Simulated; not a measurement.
# O8Cr3KNi, PBE: a self-consistent calculation at fixed positions

Program: an electronic-structure code (development build), plane waves with its own PAW datasets. The cell is a crystal's, with a point defect. It was generated, and needn't be a real material.

## Input

Lengths are in Å, energies in eV and positions fractional. Keys for the starting density, mixing and convergence are left out.

```yaml
crystal:
  lattice:
    - [4.544875, 2.889814, 0.000298]
    - [4.545712, -2.891128, 4.2e-05]
    - [0.935799, -0.000491, -8.028806]
  atoms:
    - { symbol: O, position: [0.248085, 0.216859, 0.447184] }
    - { symbol: O, position: [0.778971, 0.805179, 0.54954] }
    - { symbol: O, position: [0.246147, 0.754519, 0.698033] }
    - { symbol: O, position: [0.212545, 0.73627, 0.322621] }
    - { symbol: O, position: [0.70867, 0.200802, 0.331494] }
    - { symbol: O, position: [0.796497, 0.28015, 0.672855] }
    - { symbol: Cr, position: [0.989245, 0.010776, 0.496828] }
    - { symbol: Cr, position: [0.601937, 0.649346, 0.702846] }
    - { symbol: Cr, position: [0.384607, 0.378481, 0.309127] }
    - { symbol: K, position: [0.005345, 0.988661, 0.999527] }
    - { symbol: O, position: [0.674258, 0.676593, 0.893945] }
    - { symbol: O, position: [0.328304, 0.304093, 0.107217] }
    - { symbol: Ni, position: [0.663767, 0.711109, 0.279751] }
kpoints:
  mp_grid: { grid: [4, 4, 3], shift: [0.5, 0.5, 0.5] }
magnetization:
  spin_polarized: false
scf:
  occupations: { method: fermi_dirac }
  lower_state_search: "off"
hamiltonian:
  pseudopotentials: { kind: paw }
  xc: pbe
basis:
  ecutwfc: 420
```

## Result

- Free energy: -22047.5042 eV per cell, -1695.9619 eV per atom (its zero depends on the PAW datasets)
- Energy extrapolated to zero smearing: -22047.2702 eV per cell
- Valence electrons: 117
- k-points at the start of the run: 24
- Spin: not polarised

Electrons near each atom are the smooth valence density's integral over a sphere (radii in Å: O 0.95, Cr 1.40, K 1.40, Ni 1.38). The spheres may overlap, only waves up to 11 Å⁻¹ are summed, and the values aren't ionic charges.

| Atom | Electrons |
|---|---|
| O 1 | 5.66 |
| O 2 | 5.61 |
| O 3 | 5.58 |
| O 4 | 5.64 |
| O 5 | 5.77 |
| O 6 | 5.57 |
| Cr 7 | 13.69 |
| Cr 8 | 15.13 |
| Cr 9 | 16.09 |
| K 10 | 7.79 |
| O 11 | 5.58 |
| O 12 | 5.48 |
| Ni 13 | 16.86 |

Long-wave Fourier components of the smooth valence density, as its integral over the cell times exp(-iG·r), in electrons:

| h k l | d, Å | Re | Im |
|---|---|---|---|
| 0 0 1 | 8.029 | -28.4 | -16.4 |
| 0 1 0 | 4.869 | -1.58 | 16.2 |
| 1 0 0 | 4.868 | -10.1 | 13.0 |
| 1 1 0 | 4.515 | 10.7 | -7.52 |
| 0 1 1 | 4.284 | -15.3 | 2.16 |
| 1 0 1 | 4.283 | -11.8 | 5.22 |
| 1 1 1 | 4.146 | 12.6 | 9.63 |
| 0 1 -1 | 4.053 | 4.71 | -3.29 |
| 1 0 -1 | 4.052 | 5.64 | -12.1 |
| 0 0 2 | 4.014 | -16.1 | 8.45 |
| 1 1 -1 | 3.754 | -25.5 | -11.6 |
| 0 1 2 | 3.197 | 28.8 | -17.7 |
| 1 0 2 | 3.196 | 33.1 | -13.5 |
| 1 1 2 | 3.189 | 0.48 | 8.28 |

This state isn't known to be the ground state.
